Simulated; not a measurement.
# Pb2Sb2O4Cl2, LDA: a self-consistent calculation at fixed positions

Program: an electronic-structure code (development build), plane waves with its own PAW datasets. The cell is strained, with displaced atoms. It was generated, and needn't be a real material.

## Input

Lengths are in Å, energies in eV and positions fractional. Keys for the starting density, mixing and convergence are left out.

```yaml
crystal:
  lattice:
    - [5.628659, -0.008392, 0.008894]
    - [2.8235, -6.181456, 0.012597]
    - [-0.008648, 0.007252, -5.533133]
  atoms:
    - { symbol: Pb, position: [0.384192, 0.239774, 0.748268] }
    - { symbol: Pb, position: [0.615008, 0.761435, 0.246811] }
    - { symbol: Sb, position: [0.085847, 0.840286, 0.753145] }
    - { symbol: Sb, position: [0.908636, 0.161251, 0.250469] }
    - { symbol: O, position: [0.221848, 0.000686, 0.005294] }
    - { symbol: O, position: [0.786232, 0.006178, 0.500837] }
    - { symbol: O, position: [0.788017, 0.999504, 0.999215] }
    - { symbol: O, position: [0.22954, 0.003249, 0.505805] }
    - { symbol: Cl, position: [0.740803, 0.501634, 0.737328] }
    - { symbol: Cl, position: [0.257804, 0.487014, 0.247964] }
kpoints:
  mp_grid: { grid: [4, 3, 3], shift: [0.0, 0.5, 0.0] }
magnetization:
  spin_polarized: false
scf:
  occupations: { method: fermi_dirac }
  lower_state_search: "off"
hamiltonian:
  pseudopotentials: { kind: paw }
  xc: lda
basis:
  ecutwfc: 420
```

## Result

- Free energy: -40188.2025 eV per cell, -4018.8203 eV per atom (its zero depends on the PAW datasets)
- Energy extrapolated to zero smearing: -40188.2025 eV per cell
- Valence electrons: 96
- k-points at the start of the run: 19
- Spin: not polarised

Electrons near each atom are the smooth valence density's integral over a sphere (radii in Å: Pb 1.40, Sb 1.40, O 0.95, Cl 1.28). The spheres may overlap, only waves up to 11 Å⁻¹ are summed, and the values aren't ionic charges.

| Atom | Electrons |
|---|---|
| Pb 1 | 11.78 |
| Pb 2 | 11.77 |
| Sb 3 | 13.22 |
| Sb 4 | 13.26 |
| O 5 | 5.64 |
| O 6 | 5.67 |
| O 7 | 5.68 |
| O 8 | 5.62 |
| Cl 9 | 6.14 |
| Cl 10 | 6.14 |

Long-wave Fourier components of the smooth valence density, as its integral over the cell times exp(-iG·r), in electrons:

| h k l | d, Å | Re | Im |
|---|---|---|---|
| 0 1 0 | 6.177 | 25.7 | -0.86 |
| 0 0 1 | 5.533 | -0.08 | 0.06 |
| 1 1 0 | 5.128 | 10.4 | 0.04 |
| 1 0 0 | 5.116 | 7.72 | 0.12 |
| 0 1 -1 | 4.127 | 0.06 | 0.70 |
| 0 1 1 | 4.116 | 0.81 | 0.87 |
| 1 1 -1 | 3.768 | 12.9 | 0.14 |
| 1 0 -1 | 3.760 | -13.4 | -0.50 |
| 1 1 1 | 3.754 | -12.4 | 0.69 |
| 1 0 1 | 3.753 | 14.2 | -0.17 |
| 1 2 0 | 3.328 | 16.6 | -0.29 |
| 1 -1 0 | 3.319 | 14.3 | -0.07 |
| 0 2 0 | 3.089 | 2.42 | 0.17 |
| 1 2 -1 | 2.857 | 34.1 | 0.39 |

This state isn't known to be the ground state.
